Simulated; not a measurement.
# Ru7Al7, r2SCAN: a self-consistent calculation at fixed positions

Program: an electronic-structure code (development build), plane waves with its own PAW datasets. The cell is a slab in vacuum. It was generated, and needn't be a real material.

## Input

Lengths are in Å, energies in eV and positions fractional. Keys for the starting density, mixing and convergence are left out.

```yaml
crystal:
  lattice:
    - [2.961257, 0.0, 0.0]
    - [0.00588, 2.957016, 0.0]
    - [0.0, 0.0, 36.1194215]
  atoms:
    - { symbol: Ru, position: [0.522904, 0.52797, 0.26976315] }
    - { symbol: Ru, position: [0.405729, 0.584175, 0.35215251] }
    - { symbol: Ru, position: [0.482609, 0.477174, 0.43206554] }
    - { symbol: Ru, position: [0.517022, 0.524305, 0.51912656] }
    - { symbol: Ru, position: [0.503167, 0.501049, 0.59666] }
    - { symbol: Ru, position: [0.581878, 0.527397, 0.68146304] }
    - { symbol: Ru, position: [0.487719, 0.595681, 0.76466954] }
    - { symbol: Al, position: [0.075232, 0.047119, 0.23533046] }
    - { symbol: Al, position: [0.026335, 0.066325, 0.31025952] }
    - { symbol: Al, position: [0.913482, 0.980287, 0.3926498] }
    - { symbol: Al, position: [0.938266, 0.057418, 0.47202298] }
    - { symbol: Al, position: [0.0019, 0.072083, 0.54934821] }
    - { symbol: Al, position: [0.031636, 0.055698, 0.64152771] }
    - { symbol: Al, position: [0.045699, 0.075207, 0.72700049] }
kpoints:
  mp_grid: { grid: [6, 6, 1], shift: [0.0, 0.5, 0.0] }
magnetization:
  spin_polarized: false
scf:
  occupations: { method: fermi_dirac, width: 0.0156 }
  lower_state_search: "off"
hamiltonian:
  pseudopotentials: { kind: paw }
  xc: r2scan
efield:
  axis: 3
  dipole_correction: true
  amplitude: 0.237
basis:
  ecutwfc: 500
```

## Result

- Free energy: -45022.1556 eV per cell, -3215.8683 eV per atom (its zero depends on the PAW datasets)
- Energy extrapolated to zero smearing: -45022.1504 eV per cell
- Valence electrons: 133
- k-points at the start of the run: 18
- Spin: not polarised

Electrons near each atom are the smooth valence density's integral over a sphere (radii in Å: Ru 1.40, Al 1.40). The spheres may overlap, only waves up to 11 Å⁻¹ are summed, and the values aren't ionic charges.

| Atom | Electrons |
|---|---|
| Ru 1 | 15.69 |
| Ru 2 | 15.57 |
| Ru 3 | 15.60 |
| Ru 4 | 15.70 |
| Ru 5 | 15.28 |
| Ru 6 | 15.41 |
| Ru 7 | 15.15 |
| Al 8 | 2.57 |
| Al 9 | 2.88 |
| Al 10 | 2.96 |
| Al 11 | 2.72 |
| Al 12 | 3.15 |
| Al 13 | 2.69 |
| Al 14 | 2.76 |

Long-wave Fourier components of the smooth valence density, as its integral over the cell times exp(-iG·r), in electrons:

| h k l | d, Å | Re | Im |
|---|---|---|---|
| 0 0 1 | 36.119 | -71.3 | 4.22 |
| 0 0 2 | 18.060 | -16.9 | 3.22 |
| 0 0 3 | 12.040 | 18.3 | -3.57 |
| 0 0 4 | 9.030 | 15.1 | -6.68 |
| 0 0 5 | 7.224 | -4.38 | 4.42 |
| 0 0 6 | 6.020 | -14.6 | 4.26 |
| 0 0 7 | 5.160 | 1.08 | 4.68 |
| 0 0 8 | 4.515 | 7.75 | -12.2 |
| 0 0 9 | 4.013 | 7.37 | -5.51 |
| 0 0 10 | 3.612 | -8.37 | 11.6 |
| 0 0 11 | 3.284 | -12.8 | 26.7 |
| 0 0 12 | 3.010 | 20.5 | -60.2 |
| 1 0 0 | 2.961 | -60.6 | 0.12 |
| 0 1 0 | 2.957 | -60.5 | 12.5 |

This state isn't known to be the ground state.
